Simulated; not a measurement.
# LiInAg2, PBE: a self-consistent calculation at fixed positions

Program: an electronic-structure code (development build), plane waves with its own PAW datasets. The cell is a known structure type with other elements put in, then strained and with its atoms displaced. It was generated, and needn't be a real material.

## Input

Lengths are in Å, energies in eV and positions fractional. Keys for the starting density, mixing and convergence are left out.

```yaml
crystal:
  lattice:
    - [0.011174, 3.466268, 3.377616]
    - [3.306363, 0.02297, 3.36582]
    - [3.228501, 3.37661, 0.100832]
  atoms:
    - { symbol: Li, position: [0.007296, 0.991825, 0.002514] }
    - { symbol: In, position: [0.494092, 0.496869, 0.495806] }
    - { symbol: Ag, position: [0.247906, 0.260071, 0.23622] }
    - { symbol: Ag, position: [0.785584, 0.732695, 0.740917] }
kpoints:
  mp_grid: { grid: [5, 5, 5], shift: [0.5, 0.0, 0.5] }
magnetization:
  spin_polarized: false
scf:
  occupations: { method: fermi_dirac, width: 0.0303 }
  lower_state_search: "off"
hamiltonian:
  pseudopotentials: { kind: paw }
  xc: pbe
basis:
  ecutwfc: 420
```

## Result

- Free energy: -20984.4426 eV per cell, -5246.1107 eV per atom (its zero depends on the PAW datasets)
- Energy extrapolated to zero smearing: -20984.4407 eV per cell
- Valence electrons: 54
- k-points at the start of the run: 63
- Spin: not polarised

Electrons near each atom are the smooth valence density's integral over a sphere (radii in Å: Li 1.40, In 1.40, Ag 1.40). The spheres may overlap, only waves up to 11 Å⁻¹ are summed, and the values aren't ionic charges.

| Atom | Electrons |
|---|---|
| Li 1 | 2.69 |
| In 2 | 11.51 |
| Ag 3 | 18.05 |
| Ag 4 | 18.05 |

Long-wave Fourier components of the smooth valence density, as the integral over the cell of the density times exp(-iG·r), in electrons:

| h k l | d, Å | Re | Im |
|---|---|---|---|
| 1 1 1 | 3.896 | -8.38 | -0.77 |
| 1 0 0 | 3.875 | -3.54 | -0.80 |
| 0 1 0 | 3.862 | -9.51 | -0.13 |
| 0 0 1 | 3.741 | -6.40 | -0.24 |
| 1 0 1 | 3.408 | -16.9 | 1.32 |
| 1 1 0 | 3.319 | -16.8 | 2.72 |
| 0 1 1 | 3.260 | -16.5 | -2.08 |
| 2 1 1 | 2.419 | 28.1 | -1.75 |
| 1 -1 0 | 2.381 | 27.5 | -2.62 |
| 1 2 1 | 2.359 | 27.8 | 0.91 |
| 0 1 -1 | 2.338 | 27.4 | -0.92 |
| 1 1 2 | 2.332 | 27.4 | 1.82 |
| 1 0 -1 | 2.295 | 26.6 | -3.45 |
| 2 0 1 | 2.068 | -7.74 | -0.06 |

This state isn't known to be the ground state.
